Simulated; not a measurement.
# Cu2As2, a composed functional: a self-consistent calculation at fixed positions

Program: an electronic-structure code (development build), plane waves with its own PAW datasets. The cell is a known structure type with other elements put in, then strained and with its atoms displaced. It was generated, and needn't be a real material.

## Input

Lengths are in Å, energies in eV and positions fractional. Keys for the starting density, mixing and convergence are left out.

```yaml
crystal:
  lattice:
    - [2.86328, -0.054815, -0.103488]
    - [-0.071083, 3.72071, 0.073525]
    - [-0.229009, 0.125468, 6.04769]
  atoms:
    - { symbol: Cu, position: [0.984891, 0.499284, 0.446753] }
    - { symbol: Cu, position: [0.494414, 0.982944, 0.539202] }
    - { symbol: As, position: [0.022298, 0.031724, 0.231254] }
    - { symbol: As, position: [0.493079, 0.54573, 0.77353] }
kpoints:
  mp_grid: { grid: [6, 5, 3], shift: [0.5, 0.0, 0.5] }
magnetization:
  spin_polarized: false
scf:
  occupations: { method: fermi_dirac }
  lower_state_search: "off"
hamiltonian:
  pseudopotentials: { kind: paw }
  xc: { exchange: slater, correlation: lda }
basis:
  ecutwfc: 420
```

## Result

- Free energy: -22657.1864 eV per cell, -5664.2966 eV per atom (its zero depends on the PAW datasets)
- Energy extrapolated to zero smearing: -22657.1490 eV per cell
- Valence electrons: 68
- k-points at the start of the run: 45
- Spin: not polarised

Electrons near each atom are the smooth valence density's integral over a sphere (radii in Å: Cu 1.40, As 1.40). The spheres may overlap, only waves up to 11 Å⁻¹ are summed, and the values aren't ionic charges.

| Atom | Electrons |
|---|---|
| Cu 1 | 19.29 |
| Cu 2 | 19.44 |
| As 3 | 14.29 |
| As 4 | 14.23 |

Long-wave Fourier components of the smooth valence density, as its integral over the cell times exp(-iG·r), in electrons:

| h k l | d, Å | Re | Im |
|---|---|---|---|
| 0 0 1 | 6.032 | -30.2 | -1.55 |
| 0 1 0 | 3.716 | 0.16 | 2.58 |
| 0 1 1 | 3.220 | -5.97 | -12.8 |
| 0 1 -1 | 3.111 | 4.73 | 9.92 |
| 0 0 2 | 3.016 | 4.90 | 2.74 |
| 1 0 0 | 2.856 | -0.12 | -0.97 |
| 1 0 -1 | 2.657 | 0.46 | 25.1 |
| 1 0 1 | 2.511 | -0.21 | -25.9 |
| 0 1 2 | 2.387 | 0.54 | -17.7 |
| 1 -1 0 | 2.305 | -9.09 | 2.96 |
| 0 1 -2 | 2.299 | 1.14 | 18.2 |
| 1 1 0 | 2.226 | -9.12 | -7.57 |
| 1 -1 -1 | 2.215 | 28.0 | 0.01 |
| 1 0 -2 | 2.154 | -0.21 | -7.18 |

This state isn't known to be the ground state.
